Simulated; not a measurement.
# DyRu3B2, PBEsol: a self-consistent calculation at fixed positions

Program: an electronic-structure code (development build), plane waves with its own PAW datasets. The cell is disordered. It was generated, and needn't be a real material.

## Input

Lengths are in Å, energies in eV and positions fractional. Keys for the starting density, mixing and convergence are left out.

```yaml
crystal:
  lattice:
    - [4.460431, -1.344482, 0.067348]
    - [0.232081, 4.390938, 0.532325]
    - [0.428212, -1.06079, 4.320075]
  atoms:
    - { symbol: Dy, position: [0.915543, 0.121148, 0.138175] }
    - { symbol: Ru, position: [0.320103, 0.015656, 0.490147] }
    - { symbol: Ru, position: [0.421815, 0.616685, 0.04663] }
    - { symbol: Ru, position: [0.975995, 0.517516, 0.681008] }
    - { symbol: B, position: [0.760104, 0.607197, 0.322551] }
    - { symbol: B, position: [0.460604, 0.131408, 0.936395] }
kpoints:
  mp_grid: { grid: [4, 4, 4], shift: [0.5, 0.0, 0.0] }
magnetization:
  spin_polarized: false
scf:
  occupations: { method: fermi_dirac }
  lower_state_search: "off"
hamiltonian:
  pseudopotentials: { kind: paw }
  xc: pbesol
basis:
  ecutwfc: 420
```

## Result

- Free energy: -28244.6883 eV per cell, -4707.4481 eV per atom (its zero depends on the PAW datasets)
- Energy extrapolated to zero smearing: -28244.3115 eV per cell
- Valence electrons: 74
- k-points at the start of the run: 32
- Spin: not polarised

Electrons near each atom are the smooth valence density's integral over a sphere (radii in Å: Dy 1.40, Ru 1.40, B 1.15). The spheres may overlap, only waves up to 11 Å⁻¹ are summed, and the values aren't ionic charges.

| Atom | Electrons |
|---|---|
| Dy 1 | 18.34 |
| Ru 2 | 15.12 |
| Ru 3 | 15.24 |
| Ru 4 | 15.11 |
| B 5 | 2.65 |
| B 6 | 2.77 |

Long-wave Fourier components of the smooth valence density, as its integral over the cell times exp(-iG·r), in electrons:

| h k l | d, Å | Re | Im |
|---|---|---|---|
| 1 0 0 | 4.476 | 7.76 | -5.79 |
| 0 0 1 | 4.388 | 5.38 | -6.10 |
| 0 1 0 | 4.293 | 1.94 | -2.58 |
| 1 -1 0 | 3.506 | -6.45 | 7.88 |
| 1 0 1 | 3.404 | 0.63 | 10.4 |
| 0 1 -1 | 3.193 | -0.58 | 13.2 |
| 1 -1 1 | 3.020 | 24.9 | 13.3 |
| 0 1 1 | 2.958 | -9.74 | -13.0 |
| 1 0 -1 | 2.919 | -5.10 | 4.52 |
| 1 1 0 | 2.807 | 4.95 | -13.3 |
| 1 -1 -1 | 2.524 | -1.42 | 32.6 |
| 1 1 1 | 2.415 | 17.1 | -12.4 |
| 1 1 -1 | 2.317 | 22.4 | 19.4 |
| 2 0 0 | 2.238 | 10.7 | 21.9 |

This state isn't known to be the ground state.
